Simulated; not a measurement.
# PtK2Br6, r2SCAN: a self-consistent calculation at fixed positions

Program: an electronic-structure code (development build), plane waves with its own PAW datasets. The cell is a crystal's, with a point defect. It was generated, and needn't be a real material.

## Input

Lengths are in Å, energies in eV and positions fractional. Keys for the starting density, mixing and convergence are left out.

```yaml
crystal:
  lattice:
    - [-0.078819, 5.304973, 5.20741]
    - [5.230431, -0.125461, 5.254052]
    - [5.266831, 5.388015, -0.161862]
  atoms:
    - { symbol: Pt, position: [0.996677, 0.996192, 0.003475] }
    - { symbol: K, position: [0.243036, 0.244867, 0.250559] }
    - { symbol: Br, position: [0.749009, 0.747931, 0.754164] }
    - { symbol: Br, position: [0.771151, 0.238192, 0.239351] }
    - { symbol: Br, position: [0.248214, 0.758807, 0.23218] }
    - { symbol: Br, position: [0.250494, 0.767037, 0.753921] }
    - { symbol: Br, position: [0.758684, 0.240553, 0.764475] }
    - { symbol: K, position: [0.238307, 0.23726, 0.76422] }
    - { symbol: Br, position: [0.761647, 0.759262, 0.244009] }
kpoints:
  mp_grid: { grid: [3, 3, 3], shift: [0.5, 0.5, 0.0] }
magnetization:
  spin_polarized: false
scf:
  occupations: { method: cold, width: 0.2113 }
  lower_state_search: "off"
hamiltonian:
  pseudopotentials: { kind: paw }
  xc: r2scan
basis:
  ecutwfc: 500
```

## Result

- Free energy: -32384.8519 eV per cell, -3598.3169 eV per atom (its zero depends on the PAW datasets)
- Energy extrapolated to zero smearing: -32384.8517 eV per cell
- Valence electrons: 78
- k-points at the start of the run: 14
- Spin: not polarised

Electrons near each atom are the smooth valence density's integral over a sphere (radii in Å: Pt 1.40, K 1.40, Br 1.40). The spheres may overlap, only waves up to 11 Å⁻¹ are summed, and the values aren't ionic charges.

| Atom | Electrons |
|---|---|
| Pt 1 | 16.89 |
| K 2 | 7.77 |
| Br 3 | 5.89 |
| Br 4 | 6.05 |
| Br 5 | 6.01 |
| Br 6 | 6.04 |
| Br 7 | 6.02 |
| K 8 | 7.89 |
| Br 9 | 6.00 |

Long-wave Fourier components of the smooth valence density, as the integral over the cell of the density times exp(-iG·r), in electrons:

| h k l | d, Å | Re | Im |
|---|---|---|---|
| 0 0 1 | 6.268 | 18.5 | -0.21 |
| 0 1 0 | 6.210 | 18.6 | -2.77 |
| 1 0 0 | 6.142 | 18.1 | -2.86 |
| 1 1 1 | 6.020 | 17.7 | 0.09 |
| 1 0 1 | 5.406 | 14.9 | -0.87 |
| 1 1 0 | 5.308 | 11.6 | -1.56 |
| 0 1 1 | 5.287 | 14.8 | -0.20 |
| 0 1 -1 | 3.864 | 13.0 | 0.03 |
| 1 -1 0 | 3.796 | 16.6 | 0.49 |
| 1 0 -1 | 3.788 | 12.8 | 0.85 |
| 1 1 2 | 3.764 | 16.9 | 0.25 |
| 2 1 1 | 3.716 | 12.6 | 0.24 |
| 1 2 1 | 3.705 | 12.7 | 1.49 |
| 1 -1 1 | 3.284 | 11.9 | -0.30 |

This state isn't known to be the ground state.
